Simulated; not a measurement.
# CsH3, r2SCAN: a self-consistent calculation at fixed positions

Program: an electronic-structure code (development build), plane waves with its own PAW datasets. The system is an isolated atom, molecule or cluster in a periodic box.

## Input

Lengths are in Å, energies in eV and positions fractional. Keys for the starting density, mixing and convergence are left out.

```yaml
crystal:
  lattice:
    - [11.615715, 0.0, 0.0]
    - [0.0, 10.520265, 0.0]
    - [0.0, 0.0, 12.079288]
  atoms:
    - { symbol: Cs, position: [0.541070172, 0.607084618, 0.446642951] }
    - { symbol: H, position: [0.493577996, 0.610931865, 0.66114724] }
    - { symbol: H, position: [0.352376083, 0.587533929, 0.33885276] }
    - { symbol: H, position: [0.647623917, 0.389068135, 0.417818375] }
kpoints:
  mp_grid: { grid: [1, 1, 1], shift: [0.0, 0.0, 0.0] }
magnetization:
  spin_polarized: false
scf:
  occupations: { method: cold, width: 0.1614 }
  lower_state_search: "off"
hamiltonian:
  pseudopotentials: { kind: paw }
  xc: r2scan
basis:
  ecutwfc: 500
```

## Result

- Free energy: -5727.1489 eV per cell, -1431.7872 eV per atom (its zero depends on the PAW datasets)
- Energy extrapolated to zero smearing: -5727.1298 eV per cell
- Valence electrons: 12
- k-points at the start of the run: 1
- Spin: not polarised

Electrons near each atom are the smooth valence density's integral over a sphere (radii in Å: Cs 1.40, H 0.66). The spheres may overlap, only waves up to 11 Å⁻¹ are summed, and the values aren't ionic charges.

| Atom | Electrons |
|---|---|
| Cs 1 | 6.67 |
| H 2 | 0.50 |
| H 3 | 0.51 |
| H 4 | 0.50 |

Long-wave Fourier components of the smooth valence density, as its integral over the cell times exp(-iG·r), in electrons:

| h k l | d, Å | Re | Im |
|---|---|---|---|
| 0 0 1 | 12.079 | -9.61 | -3.14 |
| 1 0 0 | 11.616 | -10.1 | 1.92 |
| 0 1 0 | 10.520 | -8.75 | 5.35 |
| 1 0 1 | 8.373 | 8.47 | 0.22 |
| 1 0 -1 | 8.373 | 7.84 | -4.29 |
| 0 1 1 | 7.933 | 7.97 | -1.92 |
| 0 1 -1 | 7.933 | 6.00 | -6.62 |
| 1 1 0 | 7.798 | 7.27 | -6.25 |
| 1 -1 0 | 7.798 | 7.35 | 3.60 |
| 1 1 1 | 6.551 | -6.63 | 3.46 |
| 1 1 -1 | 6.551 | -4.66 | 7.40 |
| 1 -1 1 | 6.551 | -5.52 | -3.94 |
| 1 -1 -1 | 6.551 | -6.82 | -1.16 |
| 0 0 2 | 6.040 | 4.63 | 4.89 |

This state isn't known to be the ground state.
